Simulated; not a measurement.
# Tl4Y2S6, r2SCAN: a self-consistent calculation at fixed positions

Program: an electronic-structure code (development build), plane waves with its own PAW datasets. The cell is a known structure type with other elements put in, at an estimated volume. It was generated, and needn't be a real material.

## Input

Lengths are in Å, energies in eV and positions fractional. Keys for the starting density, mixing and convergence are left out.

```yaml
crystal:
  lattice:
    - [7.961774, 0.0, 0.0]
    - [0.0, 3.789517, 0.0]
    - [-1.34208, 0.0, 10.284274]
  atoms:
    - { symbol: Tl, position: [0.06445, 0.25, 0.65805] }
    - { symbol: Tl, position: [0.93555, 0.75, 0.34195] }
    - { symbol: Tl, position: [0.74973, 0.25, 0.00293] }
    - { symbol: Tl, position: [0.25027, 0.75, 0.99707] }
    - { symbol: "Y", position: [0.4096, 0.25, 0.33423] }
    - { symbol: "Y", position: [0.5904, 0.75, 0.66577] }
    - { symbol: S, position: [0.13036, 0.25, 0.19044] }
    - { symbol: S, position: [0.86964, 0.75, 0.80956] }
    - { symbol: S, position: [0.45271, 0.25, 0.78917] }
    - { symbol: S, position: [0.54729, 0.75, 0.21083] }
    - { symbol: S, position: [0.69076, 0.25, 0.51355] }
    - { symbol: S, position: [0.30924, 0.75, 0.48645] }
kpoints:
  mp_grid: { grid: [3, 5, 2], shift: [0.5, 0.5, 0.0] }
magnetization:
  spin_polarized: false
scf:
  occupations: { method: gaussian, width: 0.0368 }
  lower_state_search: "off"
hamiltonian:
  pseudopotentials: { kind: paw }
  xc: r2scan
basis:
  ecutwfc: 500
```

## Result

- Free energy: -59001.4704 eV per cell, -4916.7892 eV per atom (its zero depends on the PAW datasets)
- Energy extrapolated to zero smearing: -59001.4669 eV per cell
- Valence electrons: 110
- k-points at the start of the run: 12
- Spin: not polarised

Electrons near each atom are the smooth valence density's integral over a sphere (radii in Å: Tl 1.40, Y 1.40, S 1.32). The spheres may overlap, only waves up to 11 Å⁻¹ are summed, and the values aren't ionic charges.

| Atom | Electrons |
|---|---|
| Tl 1 | 11.14 |
| Tl 2 | 11.14 |
| Tl 3 | 11.14 |
| Tl 4 | 11.14 |
| Y 5 | 9.03 |
| Y 6 | 9.03 |
| S 7 | 5.29 |
| S 8 | 5.29 |
| S 9 | 5.34 |
| S 10 | 5.34 |
| S 11 | 5.39 |
| S 12 | 5.39 |

Long-wave Fourier components of the smooth valence density, as its integral over the cell times exp(-iG·r), in electrons:

| h k l | d, Å | Re | Im |
|---|---|---|---|
| 0 0 1 | 10.284 | -3.55 | 0.00 |
| 1 0 0 | 7.895 | -1.75 | 0.00 |
| 1 0 -1 | 6.695 | 6.04 | 0.00 |
| 1 0 1 | 5.904 | -4.91 | 0.00 |
| 0 0 2 | 5.142 | -1.72 | 0.00 |
| 1 0 -2 | 4.589 | -0.16 | 0.00 |
| 1 0 2 | 4.074 | -1.75 | 0.00 |
| 2 0 0 | 3.947 | 0.45 | 0.00 |
| 2 0 -1 | 3.856 | -29.9 | 0.00 |
| 0 1 1 | 3.556 | 3.43 | 0.00 |
| 0 1 -1 | 3.556 | -3.43 | 0.00 |
| 2 0 1 | 3.535 | -8.71 | 0.00 |
| 0 0 3 | 3.428 | 26.6 | 0.00 |
| 1 1 0 | 3.416 | 2.54 | 0.00 |

This state isn't known to be the ground state.
